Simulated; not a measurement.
# BrIn2F4Yb, r2SCAN: a self-consistent calculation at fixed positions

Program: an electronic-structure code (development build), plane waves with its own PAW datasets. The cell is a known structure type with other elements put in, then strained and with its atoms displaced. It was generated, and needn't be a real material.

## Input

Lengths are in Å, energies in eV and positions fractional. Keys for the starting density, mixing and convergence are left out.

```yaml
crystal:
  lattice:
    - [3.834872, 0.000412, -0.000202]
    - [0.000412, 3.832899, -0.000326]
    - [-0.000479, -0.000774, 9.097791]
  atoms:
    - { symbol: Br, position: [0.003811, 0.998318, 0.492424] }
    - { symbol: In, position: [0.470755, 0.498902, 0.731425] }
    - { symbol: In, position: [0.516528, 0.513734, 0.275573] }
    - { symbol: F, position: [0.524484, 0.050039, 0.847391] }
    - { symbol: F, position: [0.001364, 0.523512, 0.846882] }
    - { symbol: F, position: [0.490433, 0.994357, 0.155983] }
    - { symbol: F, position: [0.983199, 0.563909, 0.131233] }
    - { symbol: Yb, position: [0.005262, 0.954728, 0.001739] }
kpoints:
  mp_grid: { grid: [5, 5, 2], shift: [0.0, 0.5, 0.5] }
magnetization:
  spin_polarized: false
scf:
  occupations: { method: fermi_dirac }
  lower_state_search: standard
hamiltonian:
  pseudopotentials: { kind: paw }
  xc: r2scan
basis:
  ecutwfc: 500
```

## Result

- Free energy: -31067.6575 eV per cell, -3883.4572 eV per atom (its zero depends on the PAW datasets)
- Energy extrapolated to zero smearing: -31067.5591 eV per cell
- Valence electrons: 85
- k-points at the start of the run: 25
- Spin: not polarised

Electrons near each atom are the smooth valence density's integral over a sphere (radii in Å: Br 1.40, In 1.40, F 0.96, Yb 1.40). The spheres may overlap, only waves up to 11 Å⁻¹ are summed, and the values aren't ionic charges.

| Atom | Electrons |
|---|---|
| Br 1 | 6.03 |
| In 2 | 11.56 |
| In 3 | 11.44 |
| F 4 | 6.81 |
| F 5 | 6.82 |
| F 6 | 6.80 |
| F 7 | 6.86 |
| Yb 8 | 22.44 |

Long-wave Fourier components of the smooth valence density, as its integral over the cell times exp(-iG·r), in electrons:

| h k l | d, Å | Re | Im |
|---|---|---|---|
| 0 0 1 | 9.098 | 29.0 | 0.02 |
| 0 0 2 | 4.549 | -1.51 | 0.57 |
| 1 0 0 | 3.835 | 4.91 | -0.27 |
| 0 1 0 | 3.833 | 4.22 | 7.61 |
| 1 0 -1 | 3.534 | 15.6 | -0.08 |
| 1 0 1 | 3.534 | 19.2 | 0.58 |
| 0 1 -1 | 3.532 | 12.0 | 7.56 |
| 0 1 1 | 3.532 | 18.9 | 4.47 |
| 0 0 3 | 3.033 | -0.34 | -3.02 |
| 1 0 -2 | 2.932 | 35.8 | 0.81 |
| 1 0 2 | 2.932 | 33.7 | -1.22 |
| 0 1 -2 | 2.931 | 28.0 | 4.97 |
| 0 1 2 | 2.931 | 34.1 | 3.17 |
| 1 1 0 | 2.711 | 11.0 | 8.00 |

This state isn't known to be the ground state.
